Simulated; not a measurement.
# Zn2Br4, a composed functional: a self-consistent calculation at fixed positions

Program: an electronic-structure code (development build), plane waves with its own PAW datasets. The cell is strained, with displaced atoms. It was generated, and needn't be a real material.

## Input

Lengths are in Å, energies in eV and positions fractional. Keys for the starting density, mixing and convergence are left out.

```yaml
crystal:
  lattice:
    - [5.852507, 3.389301, -0.039491]
    - [-1.951879, 3.391109, -0.034007]
    - [1.946469, 1.064707, 6.180813]
  atoms:
    - { symbol: Zn, position: [0.002174, 0.912437, 0.098958] }
    - { symbol: Zn, position: [0.507029, 0.429174, 0.988616] }
    - { symbol: Br, position: [0.222797, 0.471045, 0.803948] }
    - { symbol: Br, position: [0.743529, 0.057485, 0.699611] }
    - { symbol: Br, position: [0.223984, 0.014092, 0.30134] }
    - { symbol: Br, position: [0.757105, 0.598951, 0.238356] }
kpoints:
  mp_grid: { grid: [3, 5, 3], shift: [0.5, 0.0, 0.5] }
magnetization:
  spin_polarized: false
scf:
  occupations: { method: fermi_dirac }
  lower_state_search: "off"
hamiltonian:
  pseudopotentials: { kind: paw }
  xc:
    exchange: { pbe: { weight: 1.0, kappa: 0.798, mu: 0.2245 } }
    correlation: { pbe: { weight: 1.0, beta: 0.074 } }
basis:
  ecutwfc: 420
```

## Result

- Free energy: -17777.5162 eV per cell, -2962.9194 eV per atom (its zero depends on the PAW datasets)
- Energy extrapolated to zero smearing: -17777.5162 eV per cell
- Valence electrons: 52
- k-points at the start of the run: 23
- Spin: not polarised

Electrons near each atom are the smooth valence density's integral over a sphere (radii in Å: Zn 1.40, Br 1.40). The spheres may overlap, only waves up to 11 Å⁻¹ are summed, and the values aren't ionic charges.

| Atom | Electrons |
|---|---|
| Zn 1 | 11.56 |
| Zn 2 | 10.86 |
| Br 3 | 6.06 |
| Br 4 | 6.05 |
| Br 5 | 6.08 |
| Br 6 | 6.34 |

Long-wave Fourier components of the smooth valence density, as its integral over the cell times exp(-iG·r), in electrons:

| h k l | d, Å | Re | Im |
|---|---|---|---|
| 1 0 0 | 6.379 | 1.96 | 0.49 |
| 0 0 1 | 6.193 | 18.1 | -5.62 |
| 1 0 1 | 5.437 | -1.76 | -8.30 |
| 0 1 0 | 3.912 | 0.11 | 0.71 |
| 1 0 -1 | 3.850 | -1.53 | 5.76 |
| 1 1 0 | 3.347 | 13.6 | 8.34 |
| 0 1 -1 | 3.334 | -11.6 | 5.90 |
| 1 -1 0 | 3.323 | 16.5 | -8.42 |
| 2 0 1 | 3.320 | 17.0 | -5.13 |
| 0 1 1 | 3.282 | 1.23 | -5.08 |
| 1 0 2 | 3.241 | -0.54 | -9.23 |
| 2 0 0 | 3.189 | 4.82 | -3.06 |
| 1 -1 1 | 3.188 | 0.08 | -14.3 |
| 1 1 1 | 3.163 | 4.23 | 5.79 |

This state isn't known to be the ground state.
